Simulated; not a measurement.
# O6Na3Tl3, PBE: a self-consistent calculation at fixed positions

Program: an electronic-structure code (development build), plane waves with its own PAW datasets. The cell is a slab in vacuum. It was generated, and needn't be a real material.

## Input

Lengths are in Å, energies in eV and positions fractional. Keys for the starting density, mixing and convergence are left out.

```yaml
crystal:
  lattice:
    - [3.271058, 0.0, 0.0]
    - [1.637486, 2.833384, 0.0]
    - [0.0, 0.0, 27.774975]
  atoms:
    - { symbol: O, position: [0.040424, 0.113737, 0.127368] }
    - { symbol: O, position: [0.736254, 0.657522, 0.308219] }
    - { symbol: O, position: [0.375138, 0.278078, 0.495227] }
    - { symbol: O, position: [0.633885, 0.798592, 0.027082] }
    - { symbol: O, position: [0.400745, 0.38473, 0.209847] }
    - { symbol: O, position: [0.134139, 0.993144, 0.418421] }
    - { symbol: Na, position: [0.434234, 0.317202, 0.069433] }
    - { symbol: Na, position: [0.115383, 0.873858, 0.261455] }
    - { symbol: Na, position: [0.70611, 0.682129, 0.46525] }
    - { symbol: Tl, position: [0.577699, 0.717226, 0.1748] }
    - { symbol: Tl, position: [0.301109, 0.418263, 0.356444] }
    - { symbol: Tl, position: [0.023889, 0.002113, 0.550713] }
kpoints:
  mp_grid: { grid: [6, 6, 1], shift: [0.0, 0.0, 0.0] }
magnetization:
  spin_polarized: false
scf:
  occupations: { method: fermi_dirac }
  lower_state_search: "off"
hamiltonian:
  pseudopotentials: { kind: paw }
  xc: pbe
basis:
  ecutwfc: 420
```

## Result

- Free energy: -42184.0963 eV per cell, -3515.3414 eV per atom (its zero depends on the PAW datasets)
- Energy extrapolated to zero smearing: -42183.9320 eV per cell
- Valence electrons: 102
- k-points at the start of the run: 20
- Spin: not polarised

Electrons near each atom are the smooth valence density's integral over a sphere (radii in Å: O 0.95, Na 1.40, Tl 1.40). The spheres may overlap, only waves up to 11 Å⁻¹ are summed, and the values aren't ionic charges.

| Atom | Electrons |
|---|---|
| O 1 | 5.62 |
| O 2 | 5.63 |
| O 3 | 5.59 |
| O 4 | 5.27 |
| O 5 | 5.90 |
| O 6 | 5.46 |
| Na 7 | 8.77 |
| Na 8 | 8.84 |
| Na 9 | 9.21 |
| Tl 10 | 12.12 |
| Tl 11 | 11.30 |
| Tl 12 | 11.28 |

Long-wave Fourier components of the smooth valence density, as its integral over the cell times exp(-iG·r), in electrons:

| h k l | d, Å | Re | Im |
|---|---|---|---|
| 0 0 1 | 27.775 | -17.4 | -52.0 |
| 0 0 2 | 13.887 | 9.67 | -8.49 |
| 0 0 3 | 9.258 | -14.7 | -4.86 |
| 0 0 4 | 6.944 | 7.06 | -7.53 |
| 0 0 5 | 5.555 | -2.34 | 2.87 |
| 0 0 6 | 4.629 | 6.36 | -11.2 |
| 0 0 7 | 3.968 | -2.64 | -9.05 |
| 0 0 8 | 3.472 | -9.29 | -1.83 |
| 0 0 9 | 3.086 | -0.72 | -5.94 |
| 1 1 0 | 2.834 | 1.60 | -1.34 |
| 0 1 0 | 2.833 | 1.14 | 5.48 |
| 1 0 0 | 2.832 | -6.98 | -7.13 |
| 1 1 1 | 2.819 | -2.91 | 0.14 |
| 1 1 -1 | 2.819 | -1.86 | 2.27 |

This state isn't known to be the ground state.
